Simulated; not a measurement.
# SSn2, r2SCAN50: a self-consistent calculation at fixed positions

Program: an electronic-structure code (development build), plane waves with its own PAW datasets. The cell is a known structure type with other elements put in, at an estimated volume. It was generated, and needn't be a real material.

## Input

Lengths are in Å, energies in eV and positions fractional. Keys for the starting density, mixing and convergence are left out.

```yaml
crystal:
  lattice:
    - [2.155823, 3.733994, 0.0]
    - [-2.155823, 3.733994, 0.0]
    - [0.0, 0.0, 5.140238]
  atoms:
    - { symbol: S, position: [0.0, 0.0, 0.5] }
    - { symbol: Sn, position: [0.6667, 0.6666, 0.89694] }
    - { symbol: Sn, position: [0.3333, 0.3334, 0.10306] }
kpoints:
  mp_grid: { grid: [3, 3, 2], shift: [0, 0, 0] }
magnetization:
  spin_polarized: false
scf:
  occupations: { method: fermi_dirac }
hamiltonian:
  pseudopotentials: { kind: paw }
  xc: r2scan50
basis:
  ecutwfc: 500
```

## Result

The hybrid ran on the mesh above. Its free energy and density were then corrected to a 5×5×4 mesh, by adding the change that an r2SCAN run showed between the two meshes.

- Free energy: -12980.4107 eV per cell, -4326.8036 eV per atom (its zero depends on the PAW datasets)
- Valence electrons: 34
- k-points at the start of the run: 8
- Spin: not polarised

Electrons near each atom are the smooth valence density's integral over a sphere (radii in Å: S 1.32, Sn 1.40). The spheres may overlap, only waves up to 11 Å⁻¹ are summed, and the values aren't ionic charges.

| Atom | Electrons |
|---|---|
| S 1 | 5.08 |
| Sn 2 | 12.23 |
| Sn 3 | 12.23 |

Long-wave Fourier components of the smooth valence density, as its integral over the cell times exp(-iG·r), in electrons:

| h k l | d, Å | Re | Im |
|---|---|---|---|
| 0 0 1 | 5.140 | 13.4 | 0.00 |
| 0 1 0 | 3.734 | -5.94 | 0.00 |
| 1 0 0 | 3.734 | -5.91 | 0.00 |
| 1 1 0 | 3.734 | -5.91 | 0.00 |
| 0 1 1 | 3.021 | -17.6 | 0.00 |
| 0 1 -1 | 3.021 | -0.84 | 0.00 |
| 1 0 1 | 3.021 | -17.6 | 0.00 |
| 1 0 -1 | 3.021 | -0.80 | 0.00 |
| 1 1 1 | 3.021 | -0.80 | 0.00 |
| 1 1 -1 | 3.021 | -17.6 | 0.00 |
| 0 0 2 | 2.570 | 6.31 | 0.00 |
| 1 2 0 | 2.156 | 12.3 | 0.00 |
| 1 -1 0 | 2.156 | 12.3 | 0.00 |
| 2 1 0 | 2.156 | 12.3 | 0.00 |

This state isn't known to be the ground state.
